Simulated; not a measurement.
# Ni3CoZr2, r2SCAN: a self-consistent calculation at fixed positions

Program: an electronic-structure code (development build), plane waves with its own PAW datasets. The cell is a crystal's, with a point defect. It was generated, and needn't be a real material.

## Input

Lengths are in Å, energies in eV and positions fractional. Keys for the starting density, mixing and convergence are left out.

```yaml
crystal:
  lattice:
    - [0.100326, 3.473001, 3.377722]
    - [3.46668, 0.104869, 3.373179]
    - [3.460958, 3.462735, 0.110592]
  atoms:
    - { symbol: Ni, position: [0.630398, 0.637732, 0.612842], spin: 1.5 }
    - { symbol: Co, position: [0.107782, 0.613421, 0.636265], spin: 2.25 }
    - { symbol: Ni, position: [0.643059, 0.617614, 0.128099], spin: 1.5 }
    - { symbol: Ni, position: [0.620363, 0.125252, 0.61007], spin: 1.5 }
    - { symbol: Zr, position: [0.016874, 0.984832, 0.975085] }
    - { symbol: Zr, position: [0.221866, 0.262699, 0.28282] }
kpoints:
  mp_grid: { grid: [5, 5, 5], shift: [0.0, 0.5, 0.0] }
magnetization:
  spin_polarized: true
  magnetic_field: 2.56
scf:
  occupations: { method: methfessel_paxton, width: 0.011 }
hamiltonian:
  pseudopotentials: { kind: paw }
  xc: r2scan
basis:
  ecutwfc: 500
```

## Result

- Free energy: -31058.6432 eV per cell, -5176.4405 eV per atom (its zero depends on the PAW datasets)
- Energy extrapolated to zero smearing: -31058.6433 eV per cell
- Valence electrons: 95
- k-points at the start of the run: 63
- Spin: collinear
- Total spin moment of the cell: about 0.1 μB

Electrons near each atom are the smooth valence density's integral over a sphere (radii in Å: Ni 1.38, Co 1.39, Zr 1.40). The spheres may overlap, only waves up to 11 Å⁻¹ are summed, and the values aren't ionic charges. The spin moments are the program's own, from other spheres that don't overlap.

| Atom | Electrons | Spin moment, μB |
|---|---|---|
| Ni 1 | 18.22 | 0.02 |
| Co 2 | 17.26 | 0.03 |
| Ni 3 | 18.20 | 0.03 |
| Ni 4 | 18.21 | 0.00 |
| Zr 5 | 10.29 | -0.01 |
| Zr 6 | 10.32 | -0.01 |

Long-wave Fourier components of the smooth valence density, as its integral over the cell times exp(-iG·r), in electrons:

| h k l | d, Å | Re | Im |
|---|---|---|---|
| 1 1 1 | 4.027 | -10.2 | -13.7 |
| 1 0 0 | 3.872 | -10.8 | 16.1 |
| 0 1 0 | 3.865 | -14.0 | 13.3 |
| 0 0 1 | 3.853 | -15.9 | 13.0 |
| 1 0 1 | 3.413 | 3.81 | -0.47 |
| 0 1 1 | 3.411 | -1.68 | 4.59 |
| 1 1 0 | 3.317 | -5.36 | -1.82 |
| 1 1 2 | 2.446 | 7.29 | 3.80 |
| 2 1 1 | 2.420 | 9.65 | -1.67 |
| 1 2 1 | 2.416 | 7.54 | 1.72 |
| 1 -1 0 | 2.381 | 9.13 | -1.87 |
| 1 0 -1 | 2.343 | 8.95 | -2.39 |
| 0 1 -1 | 2.340 | 7.05 | 0.34 |
| 2 1 2 | 2.094 | 15.1 | -19.9 |

This state isn't known to be the ground state.
